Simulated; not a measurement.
# Zn8Se8, PBE: a self-consistent calculation at fixed positions

Program: an electronic-structure code (development build), plane waves with its own PAW datasets. The cell is strained, with displaced atoms. It was generated, and needn't be a real material.

## Input

Lengths are in Å, energies in eV and positions fractional. Keys for the starting density, mixing and convergence are left out.

```yaml
crystal:
  lattice:
    - [4.291813, 7.451928, -0.070054]
    - [-3.95445, 7.257151, 0.050315]
    - [-0.098744, -0.009349, 6.573016]
  atoms:
    - { symbol: Zn, position: [0.204176, 0.15689, 0.991164] }
    - { symbol: Zn, position: [0.185497, 0.653539, 0.987852] }
    - { symbol: Zn, position: [0.681341, 0.150979, 0.990346] }
    - { symbol: Zn, position: [0.687592, 0.660505, 0.982188] }
    - { symbol: Zn, position: [0.360138, 0.291601, 0.489536] }
    - { symbol: Zn, position: [0.344452, 0.838737, 0.506849] }
    - { symbol: Zn, position: [0.846466, 0.321322, 0.490781] }
    - { symbol: Zn, position: [0.836246, 0.805259, 0.495709] }
    - { symbol: Se, position: [0.161809, 0.164546, 0.400959] }
    - { symbol: Se, position: [0.163228, 0.656107, 0.405861] }
    - { symbol: Se, position: [0.678838, 0.15921, 0.390149] }
    - { symbol: Se, position: [0.66349, 0.647363, 0.410246] }
    - { symbol: Se, position: [0.318051, 0.301166, 0.897644] }
    - { symbol: Se, position: [0.348531, 0.822637, 0.882879] }
    - { symbol: Se, position: [0.83575, 0.330948, 0.88239] }
    - { symbol: Se, position: [0.798808, 0.834313, 0.875276] }
kpoints:
  mp_grid: { grid: [3, 3, 3], shift: [0.0, 0.5, 0.0] }
magnetization:
  spin_polarized: false
scf:
  occupations: { method: fermi_dirac }
  lower_state_search: "off"
hamiltonian:
  pseudopotentials: { kind: paw }
  xc: pbe
basis:
  ecutwfc: 420
```

## Result

- Free energy: -70313.1566 eV per cell, -4394.5723 eV per atom (its zero depends on the PAW datasets)
- Energy extrapolated to zero smearing: -70313.1564 eV per cell
- Valence electrons: 224
- k-points at the start of the run: 14
- Spin: not polarised

Electrons near each atom are the smooth valence density's integral over a sphere (radii in Å: Zn 1.40, Se 1.40). The spheres may overlap, only waves up to 11 Å⁻¹ are summed, and the values aren't ionic charges.

| Atom | Electrons |
|---|---|
| Zn 1 | 11.63 |
| Zn 2 | 10.95 |
| Zn 3 | 11.08 |
| Zn 4 | 11.36 |
| Zn 5 | 11.12 |
| Zn 6 | 11.23 |
| Zn 7 | 11.34 |
| Zn 8 | 11.19 |
| Se 9 | 15.11 |
| Se 10 | 14.99 |
| Se 11 | 15.07 |
| Se 12 | 15.13 |
| Se 13 | 15.36 |
| Se 14 | 15.09 |
| Se 15 | 15.03 |
| Se 16 | 15.18 |

Long-wave Fourier components of the smooth valence density, as its integral over the cell times exp(-iG·r), in electrons:

| h k l | d, Å | Re | Im |
|---|---|---|---|
| 1 1 0 | 7.348 | -10.3 | -6.29 |
| 1 0 0 | 7.332 | -3.83 | 2.47 |
| 0 1 0 | 7.047 | 2.82 | -2.57 |
| 0 0 1 | 6.571 | -4.05 | 7.08 |
| 1 0 -1 | 4.961 | -2.45 | 0.38 |
| 1 1 -1 | 4.902 | -9.02 | 6.36 |
| 1 1 1 | 4.894 | 0.23 | -3.18 |
| 0 1 1 | 4.865 | -3.19 | 0.79 |
| 1 0 1 | 4.829 | -4.76 | -4.03 |
| 0 1 -1 | 4.748 | 5.98 | -2.99 |
| 2 1 0 | 4.299 | 0.81 | 4.77 |
| 1 2 0 | 4.127 | -1.71 | 4.07 |
| 1 -1 0 | 4.119 | -1.24 | 0.29 |
| 2 2 0 | 3.674 | -71.7 | -5.07 |

This state isn't known to be the ground state.
